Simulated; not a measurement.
# Rh3Pa, PBEsol +U with spin-orbit coupling: a self-consistent calculation at fixed positions

Program: an electronic-structure code (development build), plane waves with its own PAW datasets. The cell matches entry 1523566 of the Crystallography Open Database, at 1.009 times its volume per atom.

## Input

Lengths are in Å, energies in eV and positions fractional. Keys for the starting density, mixing and convergence are left out.

```yaml
crystal:
  lattice:
    - [4.048961, 0.0, 0.0]
    - [0.0, 4.048961, 0.0]
    - [0.0, 0.0, 4.048961]
  atoms:
    - { symbol: Rh, position: [0.0, 0.5, 0.5] }
    - { symbol: Rh, position: [0.5, 0.0, 0.5] }
    - { symbol: Rh, position: [0.5, 0.5, 0.0] }
    - { symbol: Pa, position: [0.0, 0.0, 0.0] }
kpoints:
  mp_grid: { grid: [5, 5, 5], shift: [0.0, 0.0, 0.0] }
magnetization:
  noncollinear: true
  spin_orbit: true
scf:
  occupations: { method: fermi_dirac }
hamiltonian:
  pseudopotentials: { kind: paw_fr }
  xc: pbesol
  hubbard:
    projectors: all-electron-ortho-atomic
    sites: [{ species: Pa, l: f, u_eff: 6.25 }]
basis:
  ecutwfc: 420
```

## Result

- Free energy: -32565.5715 eV per cell, -8141.3929 eV per atom (its zero depends on the PAW datasets)
- Energy extrapolated to zero smearing: -32565.5207 eV per cell
- Valence electrons: 64
- k-points at the start of the run: 10
- Spin: spinor wavefunctions, with every site's spin moment under 0.01 μB

Electrons near each atom are the smooth valence density's integral over a sphere (radii in Å: Rh 1.40, Pa 1.40). The spheres may overlap, only waves up to 11 Å⁻¹ are summed, and the values aren't ionic charges.

| Atom | Electrons |
|---|---|
| Rh 1 | 16.42 |
| Rh 2 | 16.42 |
| Rh 3 | 16.42 |
| Pa 4 | 9.74 |

Eigenvalues of the Hubbard occupation matrices (spin and orbital together):

- Pa 4 5f: 0.04 0.04 0.05 0.05 0.05 0.05 0.06 0.06 0.09 0.09 0.09 0.09 0.10 0.10

Long-wave Fourier components of the smooth valence density, as its integral over the cell times exp(-iG·r), in electrons:

| h k l | d, Å | Re | Im |
|---|---|---|---|
| 0 0 1 | 4.049 | -6.00 | 0.00 |
| 0 1 0 | 4.049 | -6.00 | 0.00 |
| 1 0 0 | 4.049 | -6.00 | 0.00 |
| 0 1 1 | 2.863 | -6.16 | 0.00 |
| 0 1 -1 | 2.863 | -6.16 | 0.00 |
| 1 0 1 | 2.863 | -6.16 | 0.00 |
| 1 0 -1 | 2.863 | -6.16 | 0.00 |
| 1 1 0 | 2.863 | -6.16 | 0.00 |
| 1 -1 0 | 2.863 | -6.16 | 0.00 |
| 1 1 1 | 2.338 | 27.2 | 0.00 |
| 1 1 -1 | 2.338 | 27.2 | 0.00 |
| 1 -1 1 | 2.338 | 27.2 | 0.00 |
| 1 -1 -1 | 2.338 | 27.2 | 0.00 |
| 0 0 2 | 2.025 | 21.8 | 0.00 |

This state isn't known to be the ground state.
